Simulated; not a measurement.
# KAg2PS4, a composed functional: a self-consistent calculation at fixed positions

Program: an electronic-structure code (development build), plane waves with its own PAW datasets. The cell matches entry 1509658 of the Crystallography Open Database, at 1.046 times its volume per atom.

## Input

Lengths are in Å, energies in eV and positions fractional. Keys for the starting density, mixing and convergence are left out.

```yaml
crystal:
  lattice:
    - [-3.373401, 3.373401, 4.145916]
    - [3.373401, -3.373401, 4.145916]
    - [3.373401, 3.373401, -4.145916]
  atoms:
    - { symbol: K, position: [0.5, 0.5, 0.0] }
    - { symbol: Ag, position: [0.75, 0.25, 0.5] }
    - { symbol: Ag, position: [0.25, 0.75, 0.5] }
    - { symbol: P, position: [0.0, 0.0, 0.0] }
    - { symbol: S, position: [0.32111, 0.32111, 0.36262] }
    - { symbol: S, position: [0.67889, 0.04151, 0.0] }
    - { symbol: S, position: [0.95849, 0.95849, 0.63738] }
    - { symbol: S, position: [0.04151, 0.67889, 0.0] }
kpoints:
  mp_grid: { grid: [2, 2, 3], shift: [0, 0, 0] }
magnetization:
  spin_polarized: false
scf:
  occupations: { method: fermi_dirac, width: 0.0312 }
hamiltonian:
  pseudopotentials: { kind: paw }
  xc:
    exchange: pbe
    correlation: pbe
    exx: { coeff: 0.432, omega: 0.309 }
basis:
  ecutwfc: 420
```

## Result

The hybrid ran on the mesh above. Its free energy and density were then corrected to a 4×4×4 mesh, by adding the change that a PBE run showed between the two meshes.

- Free energy: -21104.5429 eV per cell, -2638.0679 eV per atom (its zero depends on the PAW datasets)
- Valence electrons: 76
- k-points at the start of the run: 6
- Spin: not polarised

Electrons near each atom are the smooth valence density's integral over a sphere (radii in Å: K 1.40, Ag 1.40, P 1.39, S 1.32). The spheres may overlap, only waves up to 11 Å⁻¹ are summed, and the values aren't ionic charges.

| Atom | Electrons |
|---|---|
| K 1 | 7.83 |
| Ag 2 | 17.98 |
| Ag 3 | 17.98 |
| P 4 | 5.34 |
| S 5 | 5.46 |
| S 6 | 5.46 |
| S 7 | 5.46 |
| S 8 | 5.46 |

Long-wave Fourier components of the smooth valence density, as its integral over the cell times exp(-iG·r), in electrons:

| h k l | d, Å | Re | Im |
|---|---|---|---|
| 0 1 0 | 5.233 | 1.21 | 0.00 |
| 0 1 -1 | 5.233 | 1.21 | 0.00 |
| 1 0 0 | 5.233 | 1.21 | 0.00 |
| 1 0 -1 | 5.233 | 1.21 | 0.00 |
| 0 0 1 | 4.771 | -18.9 | 0.00 |
| 1 -1 0 | 4.771 | -18.9 | 0.00 |
| 1 1 -1 | 4.146 | -24.1 | 0.00 |
| 1 -1 1 | 3.373 | 26.8 | 0.00 |
| 1 -1 -1 | 3.373 | 26.8 | 0.00 |
| 0 2 -1 | 3.129 | 32.6 | -9.14 |
| 1 1 0 | 3.129 | 32.7 | 9.13 |
| 1 1 -2 | 3.129 | 32.7 | 9.13 |
| 2 0 -1 | 3.129 | 32.6 | -9.14 |
| 0 1 1 | 2.835 | -5.07 | 5.18 |

This state isn't known to be the ground state.
